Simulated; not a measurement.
# Tl3Se3Sb, BLYP: a self-consistent calculation at fixed positions

Program: an electronic-structure code (development build), plane waves with its own PAW datasets. The cell is a known structure type with other elements put in, at an estimated volume. It was generated, and needn't be a real material.

## Input

Lengths are in Å, energies in eV and positions fractional. Keys for the starting density, mixing and convergence are left out.

```yaml
crystal:
  lattice:
    - [5.0232, 2.900142, 2.406932]
    - [-5.0232, 2.900142, 2.406932]
    - [0.0, -5.800295, 2.406932]
  atoms:
    - { symbol: Tl, position: [0.2052, 0.2052, 0.5896] }
    - { symbol: Tl, position: [0.5896, 0.2052, 0.2052] }
    - { symbol: Tl, position: [0.2052, 0.5896, 0.2052] }
    - { symbol: Se, position: [0.6532, 0.6532, 0.0376] }
    - { symbol: Se, position: [0.0376, 0.6532, 0.6532] }
    - { symbol: Se, position: [0.6532, 0.0376, 0.6532] }
    - { symbol: Sb, position: [0.745, 0.745, 0.745] }
kpoints:
  mp_grid: { grid: [3, 3, 3], shift: [0.5, 0.5, 0.5] }
magnetization:
  spin_polarized: false
scf:
  occupations: { method: fermi_dirac }
  lower_state_search: "off"
hamiltonian:
  pseudopotentials: { kind: paw }
  xc: blyp
basis:
  ecutwfc: 420
```

## Result

- Free energy: -57356.5745 eV per cell, -8193.7964 eV per atom (its zero depends on the PAW datasets)
- Energy extrapolated to zero smearing: -57356.5487 eV per cell
- Valence electrons: 102
- k-points at the start of the run: 6
- Spin: not polarised

Electrons near each atom are the smooth valence density's integral over a sphere (radii in Å: Tl 1.40, Se 1.40, Sb 1.40). The spheres may overlap, only waves up to 11 Å⁻¹ are summed, and the values aren't ionic charges.

| Atom | Electrons |
|---|---|
| Tl 1 | 11.19 |
| Tl 2 | 11.19 |
| Tl 3 | 11.19 |
| Se 4 | 15.20 |
| Se 5 | 15.20 |
| Se 6 | 15.20 |
| Sb 7 | 13.70 |

Long-wave Fourier components of the smooth valence density, as the integral over the cell of the density times exp(-iG·r), in electrons:

| h k l | d, Å | Re | Im |
|---|---|---|---|
| 1 0 0 | 5.556 | -5.87 | 17.8 |
| 0 1 0 | 5.556 | -5.87 | 17.8 |
| 0 0 1 | 5.556 | -5.87 | 17.8 |
| 0 1 -1 | 5.023 | 0.14 | 0.00 |
| 1 0 -1 | 5.023 | 0.14 | 0.00 |
| 1 -1 0 | 5.023 | 0.14 | 0.00 |
| 1 1 -1 | 3.726 | 11.5 | 8.80 |
| 1 -1 1 | 3.726 | 11.5 | 8.80 |
| 1 -1 -1 | 3.726 | 11.5 | -8.80 |
| 1 0 1 | 3.335 | -24.3 | 20.8 |
| 1 1 0 | 3.335 | -24.3 | 20.8 |
| 0 1 1 | 3.335 | -24.3 | 20.8 |
| 2 0 -1 | 2.993 | -5.86 | 2.41 |
| 2 -1 0 | 2.993 | -5.86 | 2.41 |

This state isn't known to be the ground state.
